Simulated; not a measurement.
# P, r2SCAN: a self-consistent calculation at fixed positions

Program: an electronic-structure code (development build), plane waves with its own PAW datasets. The system is an isolated atom, molecule or cluster in a periodic box.

## Input

Lengths are in Å, energies in eV and positions fractional. Keys for the starting density, mixing and convergence are left out.

```yaml
crystal:
  lattice:
    - [10.202672, 0.0, 0.0]
    - [0.0, 10.227944, 0.0]
    - [0.0, 0.0, 10.254305]
  atoms:
    - { symbol: P, position: [0.5, 0.5, 0.5], spin: 3.0 }
kpoints:
  mp_grid: { grid: [1, 1, 1], shift: [0.0, 0.0, 0.0] }
magnetization:
  spin_polarized: true
scf:
  occupations: { method: fermi_dirac }
hamiltonian:
  pseudopotentials: { kind: paw }
  xc: r2scan
basis:
  ecutwfc: 500
```

## Result

- Free energy: -755.7787 eV per cell, -755.7787 eV per atom (its zero depends on the PAW datasets)
- Energy extrapolated to zero smearing: -755.7787 eV per cell
- Valence electrons: 5
- k-points at the start of the run: 1
- Spin: collinear
- Total spin moment of the cell: about 3.0 μB

Electrons near each atom are the smooth valence density's integral over a sphere (radii in Å: P 1.39). The spheres may overlap, only waves up to 11 Å⁻¹ are summed, and the values aren't ionic charges. The spin moments are the program's own, from other spheres that don't overlap.

| Atom | Electrons | Spin moment, μB |
|---|---|---|
| P 1 | 3.74 | 3.00 |

Long-wave Fourier components of the smooth valence density, as its integral over the cell times exp(-iG·r), in electrons:

| h k l | d, Å | Re | Im |
|---|---|---|---|
| 0 0 1 | 10.254 | -4.54 | 0.00 |
| 0 1 0 | 10.228 | -4.54 | 0.00 |
| 1 0 0 | 10.203 | -4.54 | 0.00 |
| 0 1 1 | 7.242 | 4.13 | 0.00 |
| 0 1 -1 | 7.242 | 4.13 | 0.00 |
| 1 0 1 | 7.233 | 4.12 | 0.00 |
| 1 0 -1 | 7.233 | 4.12 | 0.00 |
| 1 1 0 | 7.223 | 4.12 | 0.00 |
| 1 -1 0 | 7.223 | 4.12 | 0.00 |
| 1 1 1 | 5.905 | -3.75 | 0.00 |
| 1 1 -1 | 5.905 | -3.75 | 0.00 |
| 1 -1 1 | 5.905 | -3.75 | 0.00 |
| 1 -1 -1 | 5.905 | -3.75 | 0.00 |
| 0 0 2 | 5.127 | 3.42 | 0.00 |

This state isn't known to be the ground state.
